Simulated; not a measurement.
# Lu2V2O8, PBE +U: a self-consistent calculation at fixed positions

Program: an electronic-structure code (development build), plane waves with its own PAW datasets. The cell matches entry 9013527 of the Crystallography Open Database, at 1.033 times its volume per atom.

## Input

Lengths are in Å, energies in eV and positions fractional. Keys for the starting density, mixing and convergence are left out.

```yaml
crystal:
  lattice:
    - [-3.5610328, 3.5610328, 3.18180055]
    - [3.5610328, -3.5610328, 3.18180055]
    - [3.5610328, 3.5610328, -3.18180055]
  atoms:
    - { symbol: Lu, position: [0.875, 0.125, 0.75], spin: 0.0 }
    - { symbol: Lu, position: [0.125, 0.875, 0.25], spin: 0.0 }
    - { symbol: V, position: [0.625, 0.375, 0.25], spin: 2.0 }
    - { symbol: V, position: [0.375, 0.625, 0.75], spin: 2.0 }
    - { symbol: O, position: [0.6467, 0.2088, 0.4379], spin: 0.0 }
    - { symbol: O, position: [0.2088, 0.2709, 0.5621], spin: 0.0 }
    - { symbol: O, position: [0.2709, 0.2088, 0.0621], spin: 0.0 }
    - { symbol: O, position: [0.2088, 0.6467, 0.9379], spin: 0.0 }
    - { symbol: O, position: [0.3533, 0.7912, 0.5621], spin: 0.0 }
    - { symbol: O, position: [0.7912, 0.3533, 0.0621], spin: 0.0 }
    - { symbol: O, position: [0.7291, 0.7912, 0.9379], spin: 0.0 }
    - { symbol: O, position: [0.7912, 0.7291, 0.4379], spin: 0.0 }
kpoints:
  mp_grid: { grid: [4, 4, 4], shift: [0.5, 0.5, 0.5] }
magnetization:
  spin_polarized: true
scf:
  occupations: { method: fermi_dirac }
hamiltonian:
  pseudopotentials: { kind: paw }
  xc: pbe
  hubbard:
    projectors: all-electron-ortho-atomic
    sites: [{ species: V, l: d, u_eff: 1.46 }]
total_charge: -2
basis:
  ecutwfc: 420
```

## Result

- Free energy: -39819.8791 eV per cell, -3318.3233 eV per atom (its zero depends on the PAW datasets)
- Energy extrapolated to zero smearing: -39819.8374 eV per cell
- Valence electrons: 126
- k-points at the start of the run: 32 (the crystal's symmetry wasn't imposed)
- Spin: collinear
- Total spin moment of the cell: about 2.0 μB

Electrons near each atom are the smooth valence density's integral over a sphere (radii in Å: Lu 1.40, V 1.40, O 0.95). The spheres may overlap, only waves up to 11 Å⁻¹ are summed, and the values aren't ionic charges. The spin moments are the program's own, from other spheres that don't overlap.

| Atom | Electrons | Spin moment, μB |
|---|---|---|
| Lu 1 | 22.95 | 0.02 |
| Lu 2 | 22.95 | 0.02 |
| V 3 | 15.13 | 0.65 |
| V 4 | 15.13 | 0.65 |
| O 5 | 5.81 | 0.00 |
| O 6 | 5.81 | 0.00 |
| O 7 | 5.81 | 0.00 |
| O 8 | 5.81 | 0.00 |
| O 9 | 5.81 | 0.00 |
| O 10 | 5.81 | 0.00 |
| O 11 | 5.81 | 0.00 |
| O 12 | 5.81 | 0.00 |

Long-wave Fourier components of the smooth valence density, as its integral over the cell times exp(-iG·r), in electrons:

| h k l | d, Å | Re | Im |
|---|---|---|---|
| 0 1 0 | 4.745 | 12.3 | 0.00 |
| 0 1 -1 | 4.745 | -12.3 | 0.00 |
| 1 0 0 | 4.745 | 12.3 | 0.00 |
| 1 0 -1 | 4.745 | 12.3 | 0.00 |
| 1 -1 1 | 3.561 | -61.5 | 0.00 |
| 1 -1 -1 | 3.561 | 61.5 | 0.00 |
| 0 1 1 | 2.848 | 2.65 | -0.04 |
| 0 1 -2 | 2.848 | -2.65 | -0.04 |
| 1 0 1 | 2.848 | -2.65 | -0.04 |
| 1 0 -2 | 2.848 | -2.65 | 0.04 |
| 1 -2 0 | 2.848 | -2.65 | 0.04 |
| 1 -2 1 | 2.848 | -2.65 | -0.04 |
| 2 -1 0 | 2.848 | -2.65 | 0.04 |
| 2 -1 -1 | 2.848 | 2.65 | 0.04 |

This state isn't known to be the ground state.
